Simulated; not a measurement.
# Cs2Si2Ag2Cl2, PBE: a self-consistent calculation at fixed positions

Program: an electronic-structure code (development build), plane waves with its own PAW datasets. The cell is a known structure type with other elements put in, at an estimated volume. It was generated, and needn't be a real material.

## Input

Lengths are in Å, energies in eV and positions fractional. Keys for the starting density, mixing and convergence are left out.

```yaml
crystal:
  lattice:
    - [4.543575, 0.0, 0.0]
    - [2.271787, -7.364547, 0.0]
    - [0.0, 0.0, -7.183663]
  atoms:
    - { symbol: Cs, position: [0.39647, 0.20706, 0.25] }
    - { symbol: Cs, position: [0.60353, 0.79294, 0.75] }
    - { symbol: Si, position: [0.29755, 0.4049, 0.75] }
    - { symbol: Si, position: [0.70245, 0.5951, 0.25] }
    - { symbol: Ag, position: [0.88317, 0.23366, 0.75] }
    - { symbol: Ag, position: [0.11683, 0.76634, 0.25] }
    - { symbol: Cl, position: [0.0, 0.0, 0.5] }
    - { symbol: Cl, position: [0.0, 0.0, 0.0] }
kpoints:
  mp_grid: { grid: [4, 3, 3], shift: [0.0, 0.0, 0.0] }
magnetization:
  spin_polarized: false
scf:
  occupations: { method: fermi_dirac }
  lower_state_search: "off"
hamiltonian:
  pseudopotentials: { kind: paw }
  xc: pbe
basis:
  ecutwfc: 420
```

## Result

- Free energy: -29953.7911 eV per cell, -3744.2239 eV per atom (its zero depends on the PAW datasets)
- Energy extrapolated to zero smearing: -29953.7020 eV per cell
- Valence electrons: 78
- k-points at the start of the run: 14
- Spin: not polarised

Electrons near each atom are the smooth valence density's integral over a sphere (radii in Å: Cs 1.40, Si 1.40, Ag 1.40, Cl 1.28). The spheres may overlap, only waves up to 11 Å⁻¹ are summed, and the values aren't ionic charges.

| Atom | Electrons |
|---|---|
| Cs 1 | 6.71 |
| Cs 2 | 6.71 |
| Si 3 | 2.83 |
| Si 4 | 2.83 |
| Ag 5 | 18.09 |
| Ag 6 | 18.09 |
| Cl 7 | 6.29 |
| Cl 8 | 6.29 |

Long-wave Fourier components of the smooth valence density, as its integral over the cell times exp(-iG·r), in electrons:

| h k l | d, Å | Re | Im |
|---|---|---|---|
| 0 1 0 | 7.364 | 14.6 | 0.00 |
| 0 1 1 | 5.142 | 23.9 | 0.00 |
| 0 1 -1 | 5.142 | -23.9 | 0.00 |
| 1 1 0 | 4.342 | 23.7 | 0.00 |
| 1 0 0 | 4.342 | 23.7 | 0.00 |
| 1 0 1 | 3.716 | -21.3 | 0.00 |
| 1 0 -1 | 3.716 | 21.3 | 0.00 |
| 1 1 1 | 3.716 | 21.3 | 0.00 |
| 1 1 -1 | 3.716 | -21.3 | 0.00 |
| 0 2 0 | 3.682 | -25.0 | 0.00 |
| 0 0 2 | 3.592 | -30.8 | 0.00 |
| 1 2 0 | 3.335 | -3.35 | 0.00 |
| 1 -1 0 | 3.335 | -3.35 | 0.00 |
| 0 2 1 | 3.277 | -0.70 | 0.00 |

This state isn't known to be the ground state.
